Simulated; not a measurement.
# Eu4Mn2Pb2, r2SCAN: a self-consistent calculation at fixed positions

Program: an electronic-structure code (development build), plane waves with its own PAW datasets. The cell is a known structure type with other elements put in, at an estimated volume. It was generated, and needn't be a real material.

## Input

Lengths are in Å, energies in eV and positions fractional. Keys for the starting density, mixing and convergence are left out.

```yaml
crystal:
  lattice:
    - [5.49157165, 0.0, 0.0]
    - [-2.74578583, 4.75584118, 0.0]
    - [0.0, 0.0, 10.9304848]
  atoms:
    - { symbol: Eu, position: [0.3333, 0.6667, 0.5808], spin: 7.0 }
    - { symbol: Eu, position: [0.6666, 0.3333, 0.0808], spin: 7.0 }
    - { symbol: Eu, position: [0.3333, 0.6667, 0.9192], spin: 7.0 }
    - { symbol: Eu, position: [0.6667, 0.3334, 0.4192], spin: 7.0 }
    - { symbol: Mn, position: [0.0, 0.0, 0.25], spin: 4.5 }
    - { symbol: Mn, position: [0.0, 0.0, 0.75], spin: 4.5 }
    - { symbol: Pb, position: [0.3333, 0.6667, 0.25] }
    - { symbol: Pb, position: [0.6666, 0.3333, 0.75] }
kpoints:
  mp_grid: { grid: [4, 4, 2], shift: [0.0, 0.0, 0.0] }
magnetization:
  spin_polarized: true
scf:
  occupations: { method: methfessel_paxton, width: 0.0581 }
hamiltonian:
  pseudopotentials: { kind: paw }
  xc: r2scan
basis:
  ecutwfc: 500
```

## Result

- Free energy: -66771.1495 eV per cell, -8346.3937 eV per atom (its zero depends on the PAW datasets)
- Energy extrapolated to zero smearing: -66771.1498 eV per cell
- Valence electrons: 126
- k-points at the start of the run: 20
- Spin: collinear
- Total spin moment of the cell: about 38.2 μB

Electrons near each atom are the smooth valence density's integral over a sphere (radii in Å: Eu 1.40, Mn 1.40, Pb 1.40). The spheres may overlap, only waves up to 11 Å⁻¹ are summed, and the values aren't ionic charges. The spin moments are the program's own, from other spheres that don't overlap.

| Atom | Electrons | Spin moment, μB |
|---|---|---|
| Eu 1 | 14.79 | 7.06 |
| Eu 2 | 14.79 | 7.06 |
| Eu 3 | 14.79 | 7.06 |
| Eu 4 | 14.79 | 7.06 |
| Mn 5 | 13.66 | 4.68 |
| Mn 6 | 13.66 | 4.68 |
| Pb 7 | 12.09 | -0.13 |
| Pb 8 | 12.09 | -0.13 |

Long-wave Fourier components of the smooth valence density, as its integral over the cell times exp(-iG·r), in electrons:

| h k l | d, Å | Re | Im |
|---|---|---|---|
| 0 0 2 | 5.465 | -19.9 | 0.00 |
| 0 1 0 | 4.756 | -11.4 | 0.00 |
| 1 -1 0 | 4.756 | -11.4 | -0.01 |
| 1 0 0 | 4.756 | -11.4 | -0.01 |
| 0 1 1 | 4.361 | -3.30 | 0.00 |
| 0 1 -1 | 4.361 | 3.31 | -0.01 |
| 1 -1 1 | 4.361 | -3.31 | 0.00 |
| 1 -1 -1 | 4.361 | 3.31 | 0.00 |
| 1 0 1 | 4.361 | 3.31 | -0.01 |
| 1 0 -1 | 4.361 | -3.32 | 0.00 |
| 0 1 2 | 3.588 | -25.2 | 0.00 |
| 0 1 -2 | 3.588 | -25.2 | 0.01 |
| 1 -1 2 | 3.588 | -25.2 | 0.00 |
| 1 -1 -2 | 3.588 | -25.2 | 0.00 |

A later search on this cell and these settings reached a state 43 meV per atom lower, so the state above isn't the ground state.
